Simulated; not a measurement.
# Pt, BLYP: a self-consistent calculation at fixed positions

Program: an electronic-structure code (development build), plane waves with its own PAW datasets. The system is an isolated atom, molecule or cluster in a periodic box.

## Input

Lengths are in Å, energies in eV and positions fractional. Keys for the starting density, mixing and convergence are left out.

```yaml
crystal:
  lattice:
    - [10.150023, 0.0, 0.0]
    - [0.0, 9.239667, 0.0]
    - [0.0, 0.0, 11.573963]
  atoms:
    - { symbol: Pt, position: [0.656981, 0.563963, 0.03703] }
kpoints:
  mp_grid: { grid: [1, 1, 1], shift: [0.0, 0.0, 0.0] }
magnetization:
  spin_polarized: false
scf:
  occupations: { method: fermi_dirac }
  lower_state_search: "off"
hamiltonian:
  pseudopotentials: { kind: paw }
  xc: blyp
basis:
  ecutwfc: 420
```

## Result

- Free energy: -12544.5337 eV per cell, -12544.5337 eV per atom (its zero depends on the PAW datasets)
- Energy extrapolated to zero smearing: -12544.3169 eV per cell
- Valence electrons: 18
- k-points at the start of the run: 1
- Spin: not polarised

Electrons near each atom are the smooth valence density's integral over a sphere (radii in Å: Pt 1.40). The spheres may overlap, only waves up to 11 Å⁻¹ are summed, and the values aren't ionic charges.

| Atom | Electrons |
|---|---|
| Pt 1 | 16.44 |

Long-wave Fourier components of the smooth valence density, as its integral over the cell times exp(-iG·r), in electrons:

| h k l | d, Å | Re | Im |
|---|---|---|---|
| 0 0 1 | 11.574 | 16.8 | -3.99 |
| 1 0 0 | 10.150 | -9.44 | 14.3 |
| 0 1 0 | 9.240 | -15.6 | 6.62 |
| 1 0 1 | 7.631 | -5.68 | 15.5 |
| 1 0 -1 | 7.631 | -12.0 | 11.3 |
| 0 1 1 | 7.221 | -13.1 | 9.67 |
| 0 1 -1 | 7.221 | -16.1 | 2.75 |
| 1 1 0 | 6.833 | 2.93 | -15.9 |
| 1 -1 0 | 6.833 | 13.5 | -8.90 |
| 1 1 1 | 5.884 | -0.78 | -15.6 |
| 1 1 -1 | 5.884 | 6.28 | -14.2 |
| 1 -1 1 | 5.884 | 10.7 | -11.4 |
| 1 -1 -1 | 5.884 | 14.6 | -5.36 |
| 0 0 2 | 5.787 | 13.8 | -6.95 |

This state isn't known to be the ground state.
